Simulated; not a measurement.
# C2Th, PBE: a self-consistent calculation at fixed positions

Program: an electronic-structure code (development build), plane waves with its own PAW datasets. The cell is a known structure type with other elements put in, at an estimated volume. It was generated, and needn't be a real material.

## Input

Lengths are in Å, energies in eV and positions fractional. Keys for the starting density, mixing and convergence are left out.

```yaml
crystal:
  lattice:
    - [-2.043152, 2.043152, 2.59619]
    - [2.043152, -2.043152, 2.59619]
    - [2.043152, 2.043152, -2.59619]
  atoms:
    - { symbol: C, position: [0.75, 0.25, 0.5] }
    - { symbol: C, position: [0.25, 0.75, 0.5] }
    - { symbol: Th, position: [0.0, 0.0, 0.0] }
kpoints:
  mp_grid: { grid: [6, 6, 6], shift: [0.0, 0.0, 0.0] }
magnetization:
  spin_polarized: false
scf:
  occupations: { method: fermi_dirac }
  lower_state_search: "off"
hamiltonian:
  pseudopotentials: { kind: paw }
  xc: pbe
basis:
  ecutwfc: 420
```

## Result

- Free energy: -13731.5169 eV per cell, -4577.1723 eV per atom (its zero depends on the PAW datasets)
- Energy extrapolated to zero smearing: -13731.4609 eV per cell
- Valence electrons: 20
- k-points at the start of the run: 30
- Spin: not polarised

Electrons near each atom are the smooth valence density's integral over a sphere (radii in Å: C 1.06, Th 1.40). The spheres may overlap, only waves up to 11 Å⁻¹ are summed, and the values aren't ionic charges.

| Atom | Electrons |
|---|---|
| C 1 | 3.64 |
| C 2 | 3.64 |
| Th 3 | 8.98 |

Long-wave Fourier components of the smooth valence density, as the integral over the cell of the density times exp(-iG·r), in electrons:

| h k l | d, Å | Re | Im |
|---|---|---|---|
| 0 1 0 | 3.211 | 4.46 | 0.00 |
| 0 1 -1 | 3.211 | 4.46 | 0.00 |
| 1 0 0 | 3.211 | 4.46 | 0.00 |
| 1 0 -1 | 3.211 | 4.46 | 0.00 |
| 0 0 1 | 2.889 | -0.90 | 0.00 |
| 1 -1 0 | 2.889 | -0.90 | 0.00 |
| 1 1 -1 | 2.596 | -1.17 | 0.00 |
| 1 -1 1 | 2.043 | 3.56 | 0.00 |
| 1 -1 -1 | 2.043 | 3.56 | 0.00 |
| 0 2 -1 | 1.931 | 3.00 | 0.00 |
| 1 1 0 | 1.931 | 3.00 | 0.00 |
| 1 1 -2 | 1.931 | 3.00 | 0.00 |
| 2 0 -1 | 1.931 | 3.00 | 0.00 |
| 0 1 1 | 1.724 | 0.30 | 0.00 |

This state isn't known to be the ground state.
